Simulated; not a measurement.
# F6Ru2, r2SCAN: a self-consistent calculation at fixed positions

Program: an electronic-structure code (development build), plane waves with its own PAW datasets. The cell is a known structure type with other elements put in, at an estimated volume. It was generated, and needn't be a real material.

## Input

Lengths are in Å, energies in eV and positions fractional. Keys for the starting density, mixing and convergence are left out.

```yaml
crystal:
  lattice:
    - [2.234215, -1.598364, -4.040803]
    - [0.0, 2.747078, -4.040803]
    - [3.108734, 1.598364, 4.040803]
  atoms:
    - { symbol: F, position: [0.917, 0.583, 0.75] }
    - { symbol: F, position: [0.25, 0.917, 0.75] }
    - { symbol: F, position: [0.583, 0.25, 0.75] }
    - { symbol: F, position: [0.083, 0.417, 0.25] }
    - { symbol: F, position: [0.75, 0.083, 0.25] }
    - { symbol: F, position: [0.417, 0.75, 0.25] }
    - { symbol: Ru, position: [0.0, 0.0, 0.0] }
    - { symbol: Ru, position: [0.5, 0.5, 0.5] }
kpoints:
  mp_grid: { grid: [5, 5, 4], shift: [0.5, 0.5, 0.5] }
magnetization:
  spin_polarized: false
scf:
  occupations: { method: fermi_dirac }
  lower_state_search: "off"
hamiltonian:
  pseudopotentials: { kind: paw }
  xc: r2scan
basis:
  ecutwfc: 500
```

## Result

- Free energy: -16637.0980 eV per cell, -2079.6373 eV per atom (its zero depends on the PAW datasets)
- Energy extrapolated to zero smearing: -16636.9634 eV per cell
- Valence electrons: 74
- k-points at the start of the run: 30
- Spin: not polarised

Electrons near each atom are the smooth valence density's integral over a sphere (radii in Å: F 0.96, Ru 1.40). The spheres may overlap, only waves up to 11 Å⁻¹ are summed, and the values aren't ionic charges.

| Atom | Electrons |
|---|---|
| F 1 | 6.76 |
| F 2 | 6.76 |
| F 3 | 6.76 |
| F 4 | 6.76 |
| F 5 | 6.76 |
| F 6 | 6.76 |
| Ru 7 | 15.42 |
| Ru 8 | 15.42 |

Long-wave Fourier components of the smooth valence density, as its integral over the cell times exp(-iG·r), in electrons:

| h k l | d, Å | Re | Im |
|---|---|---|---|
| 1 0 -1 | 3.594 | 21.6 | 0.00 |
| 0 1 -1 | 3.594 | 21.6 | 0.00 |
| 1 1 0 | 3.594 | 21.6 | 0.00 |
| 0 1 1 | 2.652 | 17.0 | 0.00 |
| 1 1 -2 | 2.652 | 17.0 | 0.00 |
| 1 0 1 | 2.652 | 17.0 | 0.00 |
| 1 2 -1 | 2.443 | 1.15 | 0.00 |
| 1 -1 0 | 2.443 | 1.15 | 0.00 |
| 2 1 -1 | 2.443 | 1.15 | 0.00 |
| 0 0 2 | 2.269 | -12.8 | 0.00 |
| 1 -1 1 | 2.151 | 22.2 | 0.00 |
| 1 -1 -1 | 2.151 | -22.2 | 0.00 |
| 2 1 -2 | 2.151 | 22.2 | 0.00 |
| 1 2 0 | 2.151 | 22.2 | 0.00 |

This state isn't known to be the ground state.
